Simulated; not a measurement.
# Au, HSE06: a self-consistent calculation at fixed positions

Program: an electronic-structure code (development build), plane waves with its own PAW datasets. The cell matches entry 9011613 of the Crystallography Open Database, at 1.024 times its volume per atom.

## Input

Lengths are in Å, energies in eV and positions fractional. Keys for the starting density, mixing and convergence are left out.

```yaml
crystal:
  lattice:
    - [0.0, 2.052334, 2.052334]
    - [2.052334, 0.0, 2.052334]
    - [2.052334, 2.052334, 0.0]
  atoms:
    - { symbol: Au, position: [0.0, 0.0, 0.0] }
kpoints:
  mp_grid: { grid: [5, 5, 5], shift: [0, 0, 0] }
magnetization:
  spin_polarized: false
scf:
  occupations: { method: fermi_dirac }
hamiltonian:
  pseudopotentials: { kind: paw }
  xc: hse06
basis:
  ecutwfc: 420
```

## Result

The hybrid ran on the mesh above. Its free energy and density were then corrected to a 7×7×7 mesh, by adding the change that a PBE run showed between the two meshes.

- Free energy: -13152.3418 eV per cell, -13152.3418 eV per atom (its zero depends on the PAW datasets)
- Valence electrons: 19
- k-points at the start of the run: 10
- Spin: not polarised

Electrons near each atom are the smooth valence density's integral over a sphere (radii in Å: Au 1.40). The spheres may overlap, only waves up to 11 Å⁻¹ are summed, and the values aren't ionic charges.

| Atom | Electrons |
|---|---|
| Au 1 | 17.87 |

Long-wave Fourier components of the smooth valence density, as its integral over the cell times exp(-iG·r), in electrons:

| h k l | d, Å | Re | Im |
|---|---|---|---|
| 0 0 1 | 2.370 | 9.10 | 0.00 |
| 0 1 0 | 2.370 | 9.10 | 0.00 |
| 1 0 0 | 2.370 | 9.10 | 0.00 |
| 1 1 1 | 2.370 | 9.10 | 0.00 |
| 0 1 1 | 2.052 | 7.40 | 0.00 |
| 1 0 1 | 2.052 | 7.40 | 0.00 |
| 1 1 0 | 2.052 | 7.40 | 0.00 |
| 0 1 -1 | 1.451 | 3.45 | 0.00 |
| 1 0 -1 | 1.451 | 3.45 | 0.00 |
| 1 1 2 | 1.451 | 3.45 | 0.00 |
| 1 2 1 | 1.451 | 3.45 | 0.00 |
| 1 -1 0 | 1.451 | 3.45 | 0.00 |
| 2 1 1 | 1.451 | 3.45 | 0.00 |
| 1 1 -1 | 1.238 | 1.94 | 0.00 |

This state isn't known to be the ground state.
